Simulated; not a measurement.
# LiO2Co, PBE: a self-consistent calculation at fixed positions

Program: an electronic-structure code (development build), plane waves with its own PAW datasets. The cell is a crystal's, with a point defect. It was generated, and needn't be a real material.

## Input

Lengths are in Å, energies in eV and positions fractional. Keys for the starting density, mixing and convergence are left out.

```yaml
crystal:
  lattice:
    - [1.425149, 2.45334, 0.016446]
    - [-1.49318, 2.492618, 0.074673]
    - [-0.074206, -1.561118, 4.824701]
  atoms:
    - { symbol: Li, position: [0.016017, 0.972375, 0.004474] }
    - { symbol: O, position: [0.49826, 0.491782, 0.507266] }
    - { symbol: O, position: [0.255351, 0.228641, 0.729594] }
    - { symbol: Co, position: [0.78769, 0.754767, 0.27985] }
kpoints:
  mp_grid: { grid: [7, 7, 4], shift: [0.0, 0.0, 0.5] }
magnetization:
  spin_polarized: false
scf:
  occupations: { method: fermi_dirac }
  lower_state_search: "off"
hamiltonian:
  pseudopotentials: { kind: paw }
  xc: pbe
basis:
  ecutwfc: 420
```

## Result

- Free energy: -6458.2412 eV per cell, -1614.5603 eV per atom (its zero depends on the PAW datasets)
- Energy extrapolated to zero smearing: -6458.1895 eV per cell
- Valence electrons: 32
- k-points at the start of the run: 98
- Spin: not polarised

Electrons near each atom are the smooth valence density's integral over a sphere (radii in Å: Li 1.40, O 0.95, Co 1.39). The spheres may overlap, only waves up to 11 Å⁻¹ are summed, and the values aren't ionic charges.

| Atom | Electrons |
|---|---|
| Li 1 | 3.82 |
| O 2 | 5.45 |
| O 3 | 5.40 |
| Co 4 | 16.87 |

Long-wave Fourier components of the smooth valence density, as its integral over the cell times exp(-iG·r), in electrons:

| h k l | d, Å | Re | Im |
|---|---|---|---|
| 0 0 1 | 4.850 | -6.31 | -9.13 |
| 0 1 0 | 2.525 | -1.23 | 7.71 |
| 1 0 0 | 2.442 | 0.50 | 6.94 |
| 0 0 2 | 2.425 | -8.68 | 2.77 |
| 1 1 -1 | 2.422 | -2.77 | -7.53 |
| 1 1 0 | 2.366 | -8.93 | 2.90 |
| 1 0 -1 | 2.361 | -9.27 | 1.19 |
| 0 1 -1 | 2.360 | -9.23 | -1.10 |
| 0 1 1 | 2.136 | 17.6 | -1.14 |
| 1 0 1 | 2.036 | 16.3 | -4.05 |
| 1 1 -2 | 2.011 | 16.9 | 1.24 |
| 1 1 1 | 1.918 | 3.41 | 5.68 |
| 1 0 -2 | 1.903 | 0.76 | -6.83 |
| 0 1 -2 | 1.866 | 2.13 | -5.92 |

This state isn't known to be the ground state.
